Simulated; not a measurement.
# Ga4Lu2K, PBEsol: a self-consistent calculation at fixed positions

Program: an electronic-structure code (development build), plane waves with its own PAW datasets. The cell is a known structure type with other elements put in, then strained and with its atoms displaced. It was generated, and needn't be a real material.

## Input

Lengths are in Å, energies in eV and positions fractional. Keys for the starting density, mixing and convergence are left out.

```yaml
crystal:
  lattice:
    - [-0.015978, -0.001875, 5.77361]
    - [3.597033, -3.546563, 2.87816]
    - [3.648921, 3.582473, -2.897749]
  atoms:
    - { symbol: Ga, position: [0.281092, 0.030871, 0.612814] }
    - { symbol: Ga, position: [0.301354, 0.378231, 0.977011] }
    - { symbol: Ga, position: [0.728415, 0.935585, 0.431305] }
    - { symbol: Ga, position: [0.692164, 0.63773, 0.006236] }
    - { symbol: Lu, position: [0.7381, 0.539229, 0.506758] }
    - { symbol: Lu, position: [0.23064, 0.49781, 0.467494] }
    - { symbol: K, position: [0.993235, 0.992542, 0.013811] }
kpoints:
  mp_grid: { grid: [4, 4, 4], shift: [0.0, 0.5, 0.0] }
magnetization:
  spin_polarized: false
scf:
  occupations: { method: fermi_dirac }
  lower_state_search: "off"
hamiltonian:
  pseudopotentials: { kind: paw }
  xc: pbesol
basis:
  ecutwfc: 420
```

## Result

- Free energy: -45712.1910 eV per cell, -6530.3130 eV per atom (its zero depends on the PAW datasets)
- Energy extrapolated to zero smearing: -45712.1238 eV per cell
- Valence electrons: 111
- k-points at the start of the run: 32
- Spin: not polarised

Electrons near each atom are the smooth valence density's integral over a sphere (radii in Å: Ga 1.40, Lu 1.40, K 1.40). The spheres may overlap, only waves up to 11 Å⁻¹ are summed, and the values aren't ionic charges.

| Atom | Electrons |
|---|---|
| Ga 1 | 12.07 |
| Ga 2 | 12.00 |
| Ga 3 | 12.22 |
| Ga 4 | 12.03 |
| Lu 5 | 23.17 |
| Lu 6 | 23.08 |
| K 7 | 7.96 |

Long-wave Fourier components of the smooth valence density, as its integral over the cell times exp(-iG·r), in electrons:

| h k l | d, Å | Re | Im |
|---|---|---|---|
| 0 0 1 | 5.106 | -31.8 | -0.26 |
| 0 1 0 | 5.056 | -29.2 | 8.34 |
| 1 0 -1 | 4.527 | -6.91 | 0.27 |
| 1 1 0 | 4.503 | -19.3 | 0.27 |
| 1 1 -1 | 4.487 | -2.36 | 1.23 |
| 1 0 0 | 4.485 | -3.16 | 0.37 |
| 0 1 1 | 3.623 | 17.3 | -1.19 |
| 0 1 -1 | 3.563 | 9.36 | -9.77 |
| 2 1 -1 | 2.887 | 6.60 | 3.23 |
| 1 0 -2 | 2.833 | 2.73 | 5.84 |
| 1 1 1 | 2.821 | 19.6 | -0.59 |
| 1 -1 -1 | 2.815 | 2.54 | -0.31 |
| 1 1 -2 | 2.809 | 12.8 | 5.07 |
| 1 2 0 | 2.804 | 18.7 | -4.22 |

This state isn't known to be the ground state.
